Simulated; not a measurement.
# SnTmPd2, PBE: a self-consistent calculation at fixed positions

Program: an electronic-structure code (development build), plane waves with its own PAW datasets. The cell is strained, with displaced atoms. It was generated, and needn't be a real material.

## Input

Lengths are in Å, energies in eV and positions fractional. Keys for the starting density, mixing and convergence are left out.

```yaml
crystal:
  lattice:
    - [-0.008243, 3.367564, 3.366098]
    - [3.398377, -0.0101, 3.367955]
    - [3.394672, 3.365716, -0.006395]
  atoms:
    - { symbol: Sn, position: [0.009112, 0.934602, 0.06973] }
    - { symbol: Tm, position: [0.565976, 0.455659, 0.545279] }
    - { symbol: Pd, position: [0.292409, 0.2426, 0.231979] }
    - { symbol: Pd, position: [0.696221, 0.718053, 0.809908] }
kpoints:
  mp_grid: { grid: [5, 5, 5], shift: [0.5, 0.0, 0.0] }
magnetization:
  spin_polarized: false
scf:
  occupations: { method: fermi_dirac }
  lower_state_search: "off"
hamiltonian:
  pseudopotentials: { kind: paw }
  xc: pbe
basis:
  ecutwfc: 420
```

## Result

- Free energy: -32883.8204 eV per cell, -8220.9551 eV per atom (its zero depends on the PAW datasets)
- Energy extrapolated to zero smearing: -32883.6018 eV per cell
- Valence electrons: 73
- k-points at the start of the run: 63
- Spin: not polarised

Electrons near each atom are the smooth valence density's integral over a sphere (radii in Å: Sn 1.40, Tm 1.40, Pd 1.40). The spheres may overlap, only waves up to 11 Å⁻¹ are summed, and the values aren't ionic charges.

| Atom | Electrons |
|---|---|
| Sn 1 | 12.32 |
| Tm 2 | 21.10 |
| Pd 3 | 17.35 |
| Pd 4 | 17.36 |

Long-wave Fourier components of the smooth valence density, as its integral over the cell times exp(-iG·r), in electrons:

| h k l | d, Å | Re | Im |
|---|---|---|---|
| 0 1 0 | 3.910 | -10.3 | -1.26 |
| 1 0 0 | 3.907 | -14.8 | 6.39 |
| 0 0 1 | 3.904 | -1.62 | -0.03 |
| 1 1 1 | 3.894 | -2.82 | 6.61 |
| 0 1 1 | 3.401 | 0.67 | -0.14 |
| 1 0 1 | 3.372 | -4.53 | -12.7 |
| 1 1 0 | 3.370 | 1.73 | -2.93 |
| 1 -1 0 | 2.398 | 34.5 | -13.2 |
| 1 0 -1 | 2.395 | 35.3 | 3.32 |
| 1 2 1 | 2.392 | 37.7 | 2.92 |
| 1 1 2 | 2.390 | 34.4 | -13.9 |
| 0 1 -1 | 2.386 | 32.8 | 16.5 |
| 2 1 1 | 2.381 | 32.3 | -9.84 |
| 1 -1 -1 | 2.050 | 1.36 | 4.86 |

This state isn't known to be the ground state.
